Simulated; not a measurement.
# RbP3V, a composed functional: a self-consistent calculation at fixed positions

Program: an electronic-structure code (development build), plane waves with its own PAW datasets. The cell is a known structure type with other elements put in, then strained and with its atoms displaced. It was generated, and needn't be a real material.

## Input

Lengths are in Å, energies in eV and positions fractional. Keys for the starting density, mixing and convergence are left out.

```yaml
crystal:
  lattice:
    - [4.334087, -0.038521, 0.101236]
    - [-0.038521, 4.519426, 0.005739]
    - [0.101236, 0.005739, 4.627067]
  atoms:
    - { symbol: Rb, position: [0.988579, 0.977309, 0.002394] }
    - { symbol: P, position: [0.497066, 0.496907, 0.999049] }
    - { symbol: P, position: [0.011016, 0.502022, 0.489404] }
    - { symbol: P, position: [0.49732, 0.99815, 0.499791] }
    - { symbol: V, position: [0.490891, 0.504514, 0.489616] }
kpoints:
  mp_grid: { grid: [4, 4, 4], shift: [0.5, 0.5, 0.5] }
magnetization:
  spin_polarized: false
scf:
  occupations: { method: methfessel_paxton, width: 0.2789 }
  lower_state_search: "off"
hamiltonian:
  pseudopotentials: { kind: paw }
  xc: { exchange: r2scan, correlation: pbe }
basis:
  ecutwfc: 500
```

## Result

- Free energy: -8471.4997 eV per cell, -1694.2999 eV per atom (its zero depends on the PAW datasets)
- Energy extrapolated to zero smearing: -8471.5005 eV per cell
- Valence electrons: 37
- k-points at the start of the run: 32
- Spin: not polarised

Electrons near each atom are the smooth valence density's integral over a sphere (radii in Å: Rb 1.40, P 1.39, V 1.40). The spheres may overlap, only waves up to 11 Å⁻¹ are summed, and the values aren't ionic charges.

| Atom | Electrons |
|---|---|
| Rb 1 | 7.62 |
| P 2 | 4.51 |
| P 3 | 4.75 |
| P 4 | 4.57 |
| V 5 | 13.19 |

Long-wave Fourier components of the smooth valence density, as its integral over the cell times exp(-iG·r), in electrons:

| h k l | d, Å | Re | Im |
|---|---|---|---|
| 0 0 1 | 4.623 | -7.54 | -0.99 |
| 0 1 0 | 4.519 | -7.56 | 1.20 |
| 1 0 0 | 4.330 | -7.39 | -0.49 |
| 0 1 1 | 3.237 | 11.3 | 0.94 |
| 1 0 1 | 3.234 | 11.3 | 1.38 |
| 0 1 -1 | 3.227 | 11.2 | -0.34 |
| 1 -1 0 | 3.154 | 11.1 | 0.57 |
| 1 1 0 | 3.100 | 10.9 | 1.35 |
| 1 0 -1 | 3.091 | 11.0 | 0.57 |
| 1 -1 1 | 2.644 | -0.25 | -1.46 |
| 1 1 1 | 2.617 | -0.46 | -0.01 |
| 1 -1 -1 | 2.569 | -0.61 | -0.51 |
| 1 1 -1 | 2.534 | -0.82 | 0.87 |
| 0 0 2 | 2.312 | 11.4 | 0.89 |

This state isn't known to be the ground state.
